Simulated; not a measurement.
# Cu8Nd4, r2SCAN: a self-consistent calculation at fixed positions

Program: an electronic-structure code (development build), plane waves with its own PAW datasets. The cell is strained, with displaced atoms. It was generated, and needn't be a real material.

## Input

Lengths are in Å, energies in eV and positions fractional. Keys for the starting density, mixing and convergence are left out.

```yaml
crystal:
  lattice:
    - [2.23968, 3.591185, 3.787784]
    - [4.481021, -7.182489, -0.000869]
    - [2.23844, 3.589495, -3.78545]
  atoms:
    - { symbol: Cu, position: [0.700505, 0.456409, 0.325384] }
    - { symbol: Cu, position: [0.190458, 0.931965, 0.846099] }
    - { symbol: Cu, position: [0.884198, 0.308741, 0.527312] }
    - { symbol: Cu, position: [0.417142, 0.754035, 0.020577] }
    - { symbol: Cu, position: [0.792901, 0.020614, 0.150738] }
    - { symbol: Cu, position: [0.311884, 0.527937, 0.651072] }
    - { symbol: Cu, position: [0.52971, 0.235818, 0.960452] }
    - { symbol: Cu, position: [0.06167, 0.711215, 0.466617] }
    - { symbol: Nd, position: [0.139289, 0.352033, 0.015777] }
    - { symbol: Nd, position: [0.675825, 0.885723, 0.62746] }
    - { symbol: Nd, position: [0.277994, 0.114609, 0.464289] }
    - { symbol: Nd, position: [0.810142, 0.657977, 0.928804] }
kpoints:
  mp_grid: { grid: [4, 3, 4], shift: [0.0, 0.5, 0.0] }
magnetization:
  spin_polarized: false
scf:
  occupations: { method: fermi_dirac }
  lower_state_search: standard
hamiltonian:
  pseudopotentials: { kind: paw }
  xc: r2scan
basis:
  ecutwfc: 500
```

## Result

- Free energy: -82419.3942 eV per cell, -6868.2829 eV per atom (its zero depends on the PAW datasets)
- Energy extrapolated to zero smearing: -82418.6625 eV per cell
- Valence electrons: 208
- k-points at the start of the run: 26
- Spin: not polarised

Electrons near each atom are the smooth valence density's integral over a sphere (radii in Å: Cu 1.40, Nd 1.40). The spheres may overlap, only waves up to 11 Å⁻¹ are summed, and the values aren't ionic charges.

| Atom | Electrons |
|---|---|
| Cu 1 | 18.55 |
| Cu 2 | 18.61 |
| Cu 3 | 18.49 |
| Cu 4 | 18.68 |
| Cu 5 | 18.51 |
| Cu 6 | 18.53 |
| Cu 7 | 18.55 |
| Cu 8 | 18.53 |
| Nd 9 | 11.56 |
| Nd 10 | 11.53 |
| Nd 11 | 11.49 |
| Nd 12 | 11.60 |

Long-wave Fourier components of the smooth valence density, as its integral over the cell times exp(-iG·r), in electrons:

| h k l | d, Å | Re | Im |
|---|---|---|---|
| 0 1 0 | 7.603 | -5.31 | 4.62 |
| 1 0 0 | 5.366 | 0.10 | 1.39 |
| 0 0 1 | 5.363 | 4.36 | 9.15 |
| 1 -1 0 | 5.212 | -16.9 | -5.62 |
| 0 1 -1 | 5.210 | 36.8 | 2.38 |
| 1 -1 1 | 4.222 | 7.10 | 8.06 |
| 1 1 0 | 3.856 | 21.1 | 2.27 |
| 0 1 1 | 3.855 | 14.8 | 5.88 |
| 0 2 0 | 3.801 | -6.66 | 12.5 |
| 1 0 1 | 3.800 | 2.77 | -7.82 |
| 1 0 -1 | 3.787 | -65.9 | 0.02 |
| 1 -2 0 | 3.689 | 11.1 | -0.71 |
| 0 2 -1 | 3.688 | -5.02 | 7.34 |
| 1 -2 1 | 3.591 | 61.4 | -0.02 |

This state isn't known to be the ground state.
